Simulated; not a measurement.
# BaNi2As2, PBE: a self-consistent calculation at fixed positions

Program: an electronic-structure code (development build), plane waves with its own PAW datasets. The cell is a known structure type with other elements put in, then strained and with its atoms displaced. It was generated, and needn't be a real material.

## Input

Lengths are in Å, energies in eV and positions fractional. Keys for the starting density, mixing and convergence are left out.

```yaml
crystal:
  lattice:
    - [-2.922389, 2.973405, 0.004834]
    - [-0.163795, 2.819692, 6.577927]
    - [2.697674, 2.747105, -0.039731]
  atoms:
    - { symbol: Ba, position: [0.989108, 0.005459, 0.99965] }
    - { symbol: Ni, position: [0.74474, 0.50278, 0.251426] }
    - { symbol: Ni, position: [0.23977, 0.503766, 0.747603] }
    - { symbol: As, position: [0.665094, 0.711373, 0.634792] }
    - { symbol: As, position: [0.341211, 0.291527, 0.340959] }
kpoints:
  mp_grid: { grid: [5, 3, 5], shift: [0.5, 0.0, 0.5] }
magnetization:
  spin_polarized: false
scf:
  occupations: { method: gaussian, width: 0.0829 }
  lower_state_search: "off"
hamiltonian:
  pseudopotentials: { kind: paw }
  xc: pbe
basis:
  ecutwfc: 420
```

## Result

- Free energy: -27344.2401 eV per cell, -5468.8480 eV per atom (its zero depends on the PAW datasets)
- Energy extrapolated to zero smearing: -27344.2333 eV per cell
- Valence electrons: 76
- k-points at the start of the run: 38
- Spin: not polarised

Electrons near each atom are the smooth valence density's integral over a sphere (radii in Å: Ba 1.40, Ni 1.38, As 1.40). The spheres may overlap, only waves up to 11 Å⁻¹ are summed, and the values aren't ionic charges.

| Atom | Electrons |
|---|---|
| Ba 1 | 7.37 |
| Ni 2 | 17.64 |
| Ni 3 | 17.65 |
| As 4 | 14.19 |
| As 5 | 14.17 |

Long-wave Fourier components of the smooth valence density, as its integral over the cell times exp(-iG·r), in electrons:

| h k l | d, Å | Re | Im |
|---|---|---|---|
| 0 1 0 | 6.594 | -32.9 | 0.49 |
| 1 1 0 | 3.978 | -11.5 | 0.64 |
| 1 0 0 | 3.972 | -6.75 | 0.62 |
| 0 0 1 | 3.715 | -9.32 | -1.04 |
| 0 1 1 | 3.675 | -9.13 | -1.10 |
| 0 2 0 | 3.297 | 13.6 | -1.10 |
| 1 2 0 | 3.029 | 21.3 | -0.67 |
| 1 -1 0 | 3.021 | 22.1 | 0.11 |
| 0 1 -1 | 2.925 | 21.7 | -1.68 |
| 0 2 1 | 2.867 | 20.6 | 0.83 |
| 1 1 1 | 2.853 | -4.12 | 0.20 |
| 1 0 -1 | 2.803 | -4.24 | -2.85 |
| 1 0 1 | 2.631 | 21.4 | 1.12 |
| 1 2 1 | 2.606 | 25.4 | 0.18 |

This state isn't known to be the ground state.
